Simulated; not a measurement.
# Pb2Li2Pd4Hg2Yb, a composed functional +U: a self-consistent calculation at fixed positions

Program: an electronic-structure code (development build), plane waves with its own PAW datasets. The cell is a stack of two films. It was generated, and needn't be a real material.

## Input

Lengths are in Å, energies in eV and positions fractional. Keys for the starting density, mixing and convergence are left out.

```yaml
crystal:
  lattice:
    - [4.551086, 0.002494, 0.049601]
    - [2.277702, 4.013193, 0.053578]
    - [0.119716, 0.080203, 11.09608]
  atoms:
    - { symbol: Pb, position: [0.561912, 0.579388, 0.195671] }
    - { symbol: Pb, position: [0.913687, 0.919666, 0.493675] }
    - { symbol: Li, position: [0.934725, 0.915588, 0.032908] }
    - { symbol: Li, position: [0.261975, 0.249918, 0.342877] }
    - { symbol: Pd, position: [0.870879, 0.962053, 0.281267], spin: 1.0 }
    - { symbol: Pd, position: [0.216517, 0.269459, 0.551566], spin: 1.0 }
    - { symbol: Pd, position: [0.240386, 0.26122, 0.115904], spin: 1.0 }
    - { symbol: Pd, position: [0.570151, 0.617885, 0.411443], spin: 1.0 }
    - { symbol: Hg, position: [0.092802, 0.98763, 0.845393] }
    - { symbol: Hg, position: [0.43653, 0.328706, 0.874162] }
    - { symbol: Yb, position: [0.748752, 0.671623, 0.708826], spin: 1.0 }
kpoints:
  mp_grid: { grid: [5, 5, 2], shift: [0.0, 0.5, 0.5] }
magnetization:
  spin_polarized: true
scf:
  occupations: { method: fermi_dirac, width: 0.0168 }
hamiltonian:
  pseudopotentials: { kind: paw }
  xc:
    exchange: { pbe: { weight: 1.0, kappa: 0.701, mu: 0.241 } }
    correlation: { pbe: { weight: 1.0, beta: 0.0352 } }
  hubbard:
    projectors: all-electron-ortho-atomic
    sites:
      - { species: Pd, l: d, u_eff: 3.05 }
      - { species: Yb, l: f, u_eff: 2.3 }
basis:
  ecutwfc: 420
```

## Result

- Free energy: -93923.8756 eV per cell, -8538.5341 eV per atom (its zero depends on the PAW datasets)
- Energy extrapolated to zero smearing: -93923.8730 eV per cell
- Valence electrons: 170
- k-points at the start of the run: 25
- Spin: collinear, with every site's spin moment under 0.01 μB

Electrons near each atom are the smooth valence density's integral over a sphere (radii in Å: Pb 1.40, Li 1.40, Pd 1.40, Hg 1.40, Yb 1.40). The spheres may overlap, only waves up to 11 Å⁻¹ are summed, and the values aren't ionic charges.

| Atom | Electrons |
|---|---|
| Pb 1 | 12.30 |
| Pb 2 | 12.43 |
| Li 3 | 3.03 |
| Li 4 | 3.24 |
| Pd 5 | 17.63 |
| Pd 6 | 17.51 |
| Pd 7 | 17.37 |
| Pd 8 | 17.58 |
| Hg 9 | 18.88 |
| Hg 10 | 18.81 |
| Yb 11 | 22.20 |

Long-wave Fourier components of the smooth valence density, as its integral over the cell times exp(-iG·r), in electrons:

| h k l | d, Å | Re | Im |
|---|---|---|---|
| 0 0 1 | 11.093 | -10.8 | 3.64 |
| 0 0 2 | 5.547 | -14.1 | 12.8 |
| 0 1 0 | 4.012 | 1.38 | -2.55 |
| 1 1 0 | 3.959 | -7.82 | -0.49 |
| 1 0 0 | 3.957 | 0.45 | 0.40 |
| 0 1 1 | 3.790 | 1.91 | -21.2 |
| 1 1 1 | 3.760 | 12.6 | -3.47 |
| 0 1 -1 | 3.755 | 4.97 | -17.0 |
| 1 0 1 | 3.741 | -2.15 | -13.7 |
| 1 0 -1 | 3.713 | -7.25 | -24.5 |
| 1 1 -1 | 3.699 | 5.49 | 22.1 |
| 0 0 3 | 3.698 | -31.1 | 0.22 |
| 0 1 2 | 3.273 | -6.04 | -8.52 |
| 1 1 2 | 3.263 | -13.9 | 47.7 |

This state isn't known to be the ground state.
